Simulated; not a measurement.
# SeO2Gd2, r2SCAN: a self-consistent calculation at fixed positions

Program: an electronic-structure code (development build), plane waves with its own PAW datasets. The cell is a slab in vacuum. It was generated, and needn't be a real material.

## Input

Lengths are in Å, energies in eV and positions fractional. Keys for the starting density, mixing and convergence are left out.

```yaml
crystal:
  lattice:
    - [6.552104, 0.0, 0.0]
    - [0.042098, 3.741319, 0.0]
    - [0.0, 0.0, 19.19752107]
  atoms:
    - { symbol: Se, position: [0.980257, 0.751836, 0.50232174], spin: 0.0 }
    - { symbol: O, position: [0.610376, 0.268207, 0.4427655], spin: 0.0 }
    - { symbol: O, position: [0.367969, 0.266231, 0.5572345], spin: 0.0 }
    - { symbol: Gd, position: [0.292766, 0.264323, 0.44911067], spin: 7.0 }
    - { symbol: Gd, position: [0.741209, 0.227939, 0.55364651], spin: -7.0 }
kpoints:
  mp_grid: { grid: [3, 5, 1], shift: [0.0, 0.5, 0.0] }
magnetization:
  spin_polarized: true
scf:
  occupations: { method: fermi_dirac }
hamiltonian:
  pseudopotentials: { kind: paw }
  xc: r2scan
efield:
  axis: 3
  dipole_correction: true
basis:
  ecutwfc: 500
```

## Result

- Free energy: -25311.2103 eV per cell, -5062.2421 eV per atom (its zero depends on the PAW datasets)
- Energy extrapolated to zero smearing: -25311.2044 eV per cell
- Valence electrons: 64
- k-points at the start of the run: 8
- Spin: collinear
- Total spin moment of the cell: about 0.0 μB

Electrons near each atom are the smooth valence density's integral over a sphere (radii in Å: Se 1.40, O 0.95, Gd 1.40). The spheres may overlap, only waves up to 11 Å⁻¹ are summed, and the values aren't ionic charges. The spin moments are the program's own, from other spheres that don't overlap.

| Atom | Electrons | Spin moment, μB |
|---|---|---|
| Se 1 | 15.28 | 0.02 |
| O 2 | 5.62 | -0.02 |
| O 3 | 5.57 | -0.03 |
| Gd 4 | 15.94 | 6.75 |
| Gd 5 | 15.79 | -6.86 |

Long-wave Fourier components of the smooth valence density, as its integral over the cell times exp(-iG·r), in electrons:

| h k l | d, Å | Re | Im |
|---|---|---|---|
| 0 0 1 | 19.198 | -60.6 | 0.52 |
| 0 0 2 | 9.599 | 51.0 | -0.92 |
| 1 0 0 | 6.552 | 1.14 | 1.75 |
| 0 0 3 | 6.399 | -37.4 | 1.13 |
| 1 0 1 | 6.200 | -8.32 | -0.27 |
| 1 0 -1 | 6.200 | 4.44 | -3.07 |
| 1 0 2 | 5.411 | 15.9 | -1.14 |
| 1 0 -2 | 5.411 | -7.60 | 4.03 |
| 0 0 4 | 4.799 | 22.3 | -1.11 |
| 1 0 3 | 4.578 | -22.5 | 2.26 |
| 1 0 -3 | 4.578 | 8.05 | -4.52 |
| 1 0 4 | 3.872 | 27.1 | -2.93 |
| 1 0 -4 | 3.872 | -6.14 | 4.57 |
| 0 0 5 | 3.840 | -8.38 | 0.91 |

This state isn't known to be the ground state.
